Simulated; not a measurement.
# Tm2Sr2, PBE +U: a self-consistent calculation at fixed positions

Program: an electronic-structure code (development build), plane waves with its own PAW datasets. The cell is a known structure type with other elements put in, at an estimated volume. It was generated, and needn't be a real material.

## Input

Lengths are in Å, energies in eV and positions fractional. Keys for the starting density, mixing and convergence are left out.

```yaml
crystal:
  lattice:
    - [3.89500934, 3.89500934, 0.0]
    - [3.89500934, -3.89500934, 0.0]
    - [0.0, 0.0, 3.89500934]
  atoms:
    - { symbol: Tm, position: [0.0, 0.5, 0.5], spin: 2.0 }
    - { symbol: Tm, position: [0.5, 0.0, 0.5], spin: -2.0 }
    - { symbol: Sr, position: [0.0, 0.0, 0.0] }
    - { symbol: Sr, position: [0.5, 0.5, 0.0] }
kpoints:
  mp_grid: { grid: [3, 3, 5], shift: [0.5, 0.5, 0.5] }
magnetization:
  spin_polarized: true
scf:
  occupations: { method: fermi_dirac, width: 0.1163 }
hamiltonian:
  pseudopotentials: { kind: paw }
  xc: pbe
  hubbard:
    projectors: all-electron-ortho-atomic
    sites: [{ species: Tm, l: f, u_eff: 4.83 }]
basis:
  ecutwfc: 420
```

## Result

- Free energy: -32908.6975 eV per cell, -8227.1744 eV per atom (its zero depends on the PAW datasets)
- Energy extrapolated to zero smearing: -32908.6203 eV per cell
- Valence electrons: 66
- k-points at the start of the run: 23 (the crystal's symmetry wasn't imposed)
- Spin: collinear
- Total spin moment of the cell: about 0.0 μB

Electrons near each atom are the smooth valence density's integral over a sphere (radii in Å: Tm 1.40, Sr 1.40). The spheres may overlap, only waves up to 11 Å⁻¹ are summed, and the values aren't ionic charges. The spin moments are the program's own, from other spheres that don't overlap.

| Atom | Electrons | Spin moment, μB |
|---|---|---|
| Tm 1 | 21.06 | 1.04 |
| Tm 2 | 21.06 | -1.04 |
| Sr 3 | 8.21 | 0.00 |
| Sr 4 | 8.21 | 0.00 |

Long-wave Fourier components of the smooth valence density, as its integral over the cell times exp(-iG·r), in electrons:

| h k l | d, Å | Re | Im |
|---|---|---|---|
| 0 0 1 | 3.895 | -23.9 | 0.00 |
| 1 1 0 | 3.895 | -23.9 | 0.00 |
| 1 -1 0 | 3.895 | -23.9 | 0.00 |
| 0 2 0 | 2.754 | 38.3 | 0.00 |
| 1 1 1 | 2.754 | 38.3 | 0.00 |
| 1 1 -1 | 2.754 | 38.3 | 0.00 |
| 1 -1 1 | 2.754 | 38.3 | 0.00 |
| 1 -1 -1 | 2.754 | 38.3 | 0.00 |
| 2 0 0 | 2.754 | 38.3 | 0.00 |
| 0 2 1 | 2.249 | -20.1 | 0.00 |
| 0 2 -1 | 2.249 | -20.1 | 0.00 |
| 2 0 1 | 2.249 | -20.1 | 0.00 |
| 2 0 -1 | 2.249 | -20.1 | 0.00 |
| 0 0 2 | 1.948 | 27.4 | 0.00 |

This state isn't known to be the ground state. An open f shell has many self-consistent states, and a run often ends in a higher one.
